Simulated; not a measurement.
# Dy2Ag3TlIn2, r2SCAN: a self-consistent calculation at fixed positions

Program: an electronic-structure code (development build), plane waves with its own PAW datasets. The cell is a crystal's, with a point defect. It was generated, and needn't be a real material.

## Input

Lengths are in Å, energies in eV and positions fractional. Keys for the starting density, mixing and convergence are left out.

```yaml
crystal:
  lattice:
    - [-7.048494, 3.553004, 3.565338]
    - [3.51941, -0.000341, 3.556005]
    - [3.516702, 3.535546, 0.002368]
  atoms:
    - { symbol: Dy, position: [0.970428, 0.960905, 0.983608] }
    - { symbol: Dy, position: [0.471139, 0.415454, 0.496574] }
    - { symbol: Ag, position: [0.114352, 0.366859, 0.38609] }
    - { symbol: Ag, position: [0.612708, 0.915919, 0.894449] }
    - { symbol: Tl, position: [0.406003, 0.169901, 0.116529] }
    - { symbol: Ag, position: [0.872201, 0.606378, 0.646632] }
    - { symbol: In, position: [0.239762, 0.708196, 0.718148] }
    - { symbol: In, position: [0.768443, 0.296519, 0.232104] }
kpoints:
  mp_grid: { grid: [3, 4, 4], shift: [0.5, 0.0, 0.5] }
magnetization:
  spin_polarized: false
scf:
  occupations: { method: fermi_dirac, width: 0.0128 }
hamiltonian:
  pseudopotentials: { kind: paw }
  xc: r2scan
basis:
  ecutwfc: 500
```

## Result

- Free energy: -66721.5674 eV per cell, -8340.1959 eV per atom (its zero depends on the PAW datasets)
- Energy extrapolated to zero smearing: -66721.5526 eV per cell
- Valence electrons: 136
- k-points at the start of the run: 24
- Spin: not polarised

Electrons near each atom are the smooth valence density's integral over a sphere (radii in Å: Dy 1.40, Ag 1.40, Tl 1.40, In 1.40). The spheres may overlap, only waves up to 11 Å⁻¹ are summed, and the values aren't ionic charges.

| Atom | Electrons |
|---|---|
| Dy 1 | 17.86 |
| Dy 2 | 18.05 |
| Ag 3 | 18.17 |
| Ag 4 | 18.16 |
| Tl 5 | 11.57 |
| Ag 6 | 18.14 |
| In 7 | 11.48 |
| In 8 | 11.52 |

Long-wave Fourier components of the smooth valence density, as its integral over the cell times exp(-iG·r), in electrons:

| h k l | d, Å | Re | Im |
|---|---|---|---|
| 1 0 0 | 8.190 | 4.64 | 6.20 |
| 0 1 0 | 4.282 | -8.27 | -6.31 |
| 0 0 1 | 4.264 | -2.85 | 6.53 |
| 1 -1 -1 | 4.250 | -4.23 | 9.29 |
| 2 0 0 | 4.095 | 16.8 | 5.47 |
| 1 -1 0 | 4.086 | 4.76 | -0.62 |
| 0 1 1 | 4.085 | 12.8 | 15.9 |
| 1 0 -1 | 4.082 | 6.43 | 13.2 |
| 1 1 0 | 3.558 | -9.61 | 17.2 |
| 1 0 1 | 3.540 | -5.98 | 12.6 |
| 2 -1 -1 | 3.521 | -3.50 | -14.4 |
| 1 1 1 | 3.257 | -0.94 | -1.68 |
| 2 0 -1 | 3.247 | 7.34 | -1.57 |
| 2 -1 0 | 3.243 | 9.31 | -2.66 |

This state isn't known to be the ground state.
